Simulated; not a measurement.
# Au2Ag2Te3, PBE: a self-consistent calculation at fixed positions

Program: an electronic-structure code (development build), plane waves with its own PAW datasets. The cell is a crystal's, with a point defect. It was generated, and needn't be a real material.

## Input

Lengths are in Å, energies in eV and positions fractional. Keys for the starting density, mixing and convergence are left out.

```yaml
crystal:
  lattice:
    - [5.20085, -0.000402, -0.078197]
    - [-0.000347, 4.653163, -0.01558]
    - [-0.108228, -0.026222, 7.5223]
  atoms:
    - { symbol: Au, position: [0.005837, 0.990449, 0.002258] }
    - { symbol: Au, position: [0.003119, 0.992132, 0.507697] }
    - { symbol: Ag, position: [0.51314, 0.494507, 0.997811] }
    - { symbol: Ag, position: [0.528389, 0.494956, 0.504811] }
    - { symbol: Te, position: [0.620846, 0.003578, 0.24741] }
    - { symbol: Te, position: [0.360192, 0.989407, 0.759096] }
    - { symbol: Te, position: [0.115138, 0.497104, 0.24784] }
kpoints:
  mp_grid: { grid: [4, 4, 3], shift: [0.5, 0.5, 0.5] }
magnetization:
  spin_polarized: false
scf:
  occupations: { method: cold, width: 0.0145 }
  lower_state_search: "off"
hamiltonian:
  pseudopotentials: { kind: paw }
  xc: pbe
basis:
  ecutwfc: 420
```

## Result

- Free energy: -62418.3866 eV per cell, -8916.9124 eV per atom (its zero depends on the PAW datasets)
- Energy extrapolated to zero smearing: -62418.3865 eV per cell
- Valence electrons: 124
- k-points at the start of the run: 24
- Spin: not polarised

Electrons near each atom are the smooth valence density's integral over a sphere (radii in Å: Au 1.40, Ag 1.40, Te 1.40). The spheres may overlap, only waves up to 11 Å⁻¹ are summed, and the values aren't ionic charges.

| Atom | Electrons |
|---|---|
| Au 1 | 17.80 |
| Au 2 | 17.80 |
| Ag 3 | 17.92 |
| Ag 4 | 17.88 |
| Te 5 | 14.04 |
| Te 6 | 14.13 |
| Te 7 | 14.01 |

Long-wave Fourier components of the smooth valence density, as its integral over the cell times exp(-iG·r), in electrons:

| h k l | d, Å | Re | Im |
|---|---|---|---|
| 0 0 1 | 7.520 | 1.28 | -13.0 |
| 1 0 0 | 5.199 | -8.37 | -6.40 |
| 0 1 0 | 4.653 | 11.5 | 0.96 |
| 1 0 -1 | 4.337 | -10.1 | 5.88 |
| 1 0 1 | 4.219 | 8.66 | -10.2 |
| 0 1 -1 | 3.969 | 1.91 | -11.1 |
| 0 1 1 | 3.945 | -0.54 | 11.4 |
| 0 0 2 | 3.760 | 23.3 | -1.59 |
| 1 -1 0 | 3.468 | 30.7 | -0.12 |
| 1 1 0 | 3.467 | 32.2 | 3.75 |
| 1 1 -1 | 3.178 | -21.6 | -8.68 |
| 1 -1 -1 | 3.167 | -20.7 | -8.01 |
| 1 -1 1 | 3.132 | 19.7 | 9.23 |
| 1 1 1 | 3.119 | 20.5 | 10.4 |

This state isn't known to be the ground state.
